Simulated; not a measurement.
# Hg4N2Cl2Tl, a composed functional: a self-consistent calculation at fixed positions

Program: an electronic-structure code (development build), plane waves with its own PAW datasets. The cell is a stack of two films. It was generated, and needn't be a real material.

## Input

Lengths are in Å, energies in eV and positions fractional. Keys for the starting density, mixing and convergence are left out.

```yaml
crystal:
  lattice:
    - [4.418902, 0.002613, -0.019897]
    - [0.003119, 5.274027, -0.005781]
    - [-0.051419, -0.012515, 11.410306]
  atoms:
    - { symbol: Hg, position: [0.98331, 0.862668, 0.464288] }
    - { symbol: "N", position: [0.998949, 0.108707, 0.330175] }
    - { symbol: "N", position: [0.987453, 0.59567, 0.06291] }
    - { symbol: Cl, position: [0.483168, 0.10091, 0.056229] }
    - { symbol: Cl, position: [0.478947, 0.61167, 0.329046] }
    - { symbol: Hg, position: [0.394589, 0.367332, 0.85524] }
    - { symbol: Hg, position: [0.889082, 0.359614, 0.657183] }
    - { symbol: Hg, position: [0.395175, 0.84932, 0.652058] }
    - { symbol: Tl, position: [0.901846, 0.872767, 0.845767] }
kpoints:
  mp_grid: { grid: [4, 4, 2], shift: [0.5, 0.0, 0.5] }
magnetization:
  spin_polarized: false
scf:
  occupations: { method: gaussian, width: 0.0625 }
  lower_state_search: "off"
hamiltonian:
  pseudopotentials: { kind: paw }
  xc: { exchange: { pbe: 0.75, slater: 0.25 }, correlation: pbe }
basis:
  ecutwfc: 420
```

## Result

- Free energy: -69092.8450 eV per cell, -7676.9828 eV per atom (its zero depends on the PAW datasets)
- Energy extrapolated to zero smearing: -69092.8299 eV per cell
- Valence electrons: 117
- k-points at the start of the run: 16
- Spin: not polarised

Electrons near each atom are the smooth valence density's integral over a sphere (radii in Å: Hg 1.40, N 1.02, Cl 1.28, Tl 1.40). The spheres may overlap, only waves up to 11 Å⁻¹ are summed, and the values aren't ionic charges.

| Atom | Electrons |
|---|---|
| Hg 1 | 18.58 |
| N 2 | 4.24 |
| N 3 | 4.02 |
| Cl 4 | 5.98 |
| Cl 5 | 5.96 |
| Hg 6 | 18.44 |
| Hg 7 | 18.46 |
| Hg 8 | 18.51 |
| Tl 9 | 11.14 |

Long-wave Fourier components of the smooth valence density, as its integral over the cell times exp(-iG·r), in electrons:

| h k l | d, Å | Re | Im |
|---|---|---|---|
| 0 0 1 | 11.410 | -16.4 | 38.3 |
| 0 0 2 | 5.705 | -3.23 | 3.48 |
| 0 1 0 | 5.274 | 5.84 | 8.24 |
| 0 1 -1 | 4.791 | -18.5 | -11.6 |
| 0 1 1 | 4.783 | -5.06 | -23.0 |
| 1 0 0 | 4.419 | 8.45 | -3.07 |
| 1 0 -1 | 4.133 | -20.4 | 1.70 |
| 1 0 1 | 4.108 | -15.6 | -10.3 |
| 0 1 -2 | 3.877 | 10.6 | 10.3 |
| 0 1 2 | 3.869 | 11.0 | 10.1 |
| 0 0 3 | 3.803 | 7.40 | -1.67 |
| 1 0 -2 | 3.509 | 8.02 | -0.33 |
| 1 0 2 | 3.478 | 15.9 | 2.79 |
| 1 1 0 | 3.389 | 10.2 | 4.51 |

This state isn't known to be the ground state.
